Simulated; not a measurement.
# CdGeLi2, r2SCAN: a self-consistent calculation at fixed positions

Program: an electronic-structure code (development build), plane waves with its own PAW datasets. The cell is a known structure type with other elements put in, then strained and with its atoms displaced. It was generated, and needn't be a real material.

## Input

Lengths are in Å, energies in eV and positions fractional. Keys for the starting density, mixing and convergence are left out.

```yaml
crystal:
  lattice:
    - [0.005847, 3.163299, 3.162202]
    - [3.167491, 0.005503, 3.162547]
    - [3.171741, 3.167893, 0.001253]
  atoms:
    - { symbol: Cd, position: [0.820611, 0.782648, 0.697852] }
    - { symbol: Ge, position: [0.457207, 0.588982, 0.487465] }
    - { symbol: Li, position: [0.990974, 0.955609, 0.011825] }
    - { symbol: Li, position: [0.236265, 0.275424, 0.243919] }
kpoints:
  mp_grid: { grid: [5, 5, 5], shift: [0.5, 0.5, 0.0] }
magnetization:
  spin_polarized: false
scf:
  occupations: { method: methfessel_paxton, width: 0.1053 }
  lower_state_search: "off"
hamiltonian:
  pseudopotentials: { kind: paw }
  xc: r2scan
basis:
  ecutwfc: 500
```

## Result

- Free energy: -12981.8355 eV per cell, -3245.4589 eV per atom (its zero depends on the PAW datasets)
- Energy extrapolated to zero smearing: -12981.8354 eV per cell
- Valence electrons: 40
- k-points at the start of the run: 63
- Spin: not polarised

Electrons near each atom are the smooth valence density's integral over a sphere (radii in Å: Cd 1.40, Ge 1.40, Li 1.40). The spheres may overlap, only waves up to 11 Å⁻¹ are summed, and the values aren't ionic charges.

| Atom | Electrons |
|---|---|
| Cd 1 | 18.96 |
| Ge 2 | 13.14 |
| Li 3 | 2.81 |
| Li 4 | 2.78 |

Long-wave Fourier components of the smooth valence density, as its integral over the cell times exp(-iG·r), in electrons:

| h k l | d, Å | Re | Im |
|---|---|---|---|
| 1 1 1 | 3.658 | -13.3 | -9.46 |
| 0 0 1 | 3.656 | -13.5 | 11.2 |
| 0 1 0 | 3.650 | -4.41 | 19.1 |
| 1 0 0 | 3.649 | -1.75 | 8.84 |
| 0 1 1 | 3.167 | -4.98 | -5.71 |
| 1 0 1 | 3.163 | -4.40 | 4.76 |
| 1 1 0 | 3.162 | -1.61 | 6.34 |
| 1 1 2 | 2.241 | 21.4 | -0.68 |
| 1 2 1 | 2.238 | 17.6 | -10.2 |
| 1 0 -1 | 2.237 | 18.3 | -5.54 |
| 2 1 1 | 2.236 | 18.4 | -6.22 |
| 0 1 -1 | 2.236 | 18.3 | -9.75 |
| 1 -1 0 | 2.234 | 18.5 | 3.30 |
| 1 2 2 | 1.911 | -2.59 | 12.2 |

This state isn't known to be the ground state.
